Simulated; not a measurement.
# Si2Ni2Tm, r2SCAN: a self-consistent calculation at fixed positions

Program: an electronic-structure code (development build), plane waves with its own PAW datasets. The cell is a known structure type with other elements put in, at an estimated volume. It was generated, and needn't be a real material.

## Input

Lengths are in Å, energies in eV and positions fractional. Keys for the starting density, mixing and convergence are left out.

```yaml
crystal:
  lattice:
    - [0.0, 4.010771, 0.0]
    - [4.010771, 0.0, 0.0]
    - [2.005386, 2.005386, -4.699077]
  atoms:
    - { symbol: Si, position: [0.366, 0.366, 0.268] }
    - { symbol: Si, position: [0.634, 0.634, 0.732] }
    - { symbol: Ni, position: [0.75, 0.25, 0.5] }
    - { symbol: Ni, position: [0.25, 0.75, 0.5] }
    - { symbol: Tm, position: [0.0, 0.0, 0.0] }
kpoints:
  mp_grid: { grid: [5, 5, 4], shift: [0.5, 0.5, 0.0] }
magnetization:
  spin_polarized: false
scf:
  occupations: { method: gaussian, width: 0.0119 }
  lower_state_search: standard
hamiltonian:
  pseudopotentials: { kind: paw }
  xc: r2scan
basis:
  ecutwfc: 500
```

## Result

- Free energy: -25894.3540 eV per cell, -5178.8708 eV per atom (its zero depends on the PAW datasets)
- Energy extrapolated to zero smearing: -25894.3536 eV per cell
- Valence electrons: 67
- k-points at the start of the run: 33
- Spin: not polarised

Electrons near each atom are the smooth valence density's integral over a sphere (radii in Å: Si 1.40, Ni 1.38, Tm 1.40). The spheres may overlap, only waves up to 11 Å⁻¹ are summed, and the values aren't ionic charges.

| Atom | Electrons |
|---|---|
| Si 1 | 3.75 |
| Si 2 | 3.75 |
| Ni 3 | 18.05 |
| Ni 4 | 18.05 |
| Tm 5 | 20.84 |

Long-wave Fourier components of the smooth valence density, as its integral over the cell times exp(-iG·r), in electrons:

| h k l | d, Å | Re | Im |
|---|---|---|---|
| 0 0 1 | 4.699 | -13.2 | 0.00 |
| 0 1 1 | 3.689 | 15.2 | 0.00 |
| 1 0 1 | 3.689 | 15.2 | 0.00 |
| 0 1 0 | 3.689 | 15.2 | 0.00 |
| 1 0 0 | 3.689 | 15.2 | 0.00 |
| 1 1 1 | 2.836 | -9.54 | 0.00 |
| 1 -1 0 | 2.836 | -9.54 | 0.00 |
| 0 1 2 | 2.469 | 14.7 | 0.00 |
| 0 1 -1 | 2.469 | 14.7 | 0.00 |
| 1 0 2 | 2.469 | 14.7 | 0.00 |
| 1 0 -1 | 2.469 | 14.7 | 0.00 |
| 1 1 0 | 2.428 | 37.8 | 0.00 |
| 1 -1 1 | 2.428 | 37.8 | 0.00 |
| 1 -1 -1 | 2.428 | 37.8 | 0.00 |

This state isn't known to be the ground state.
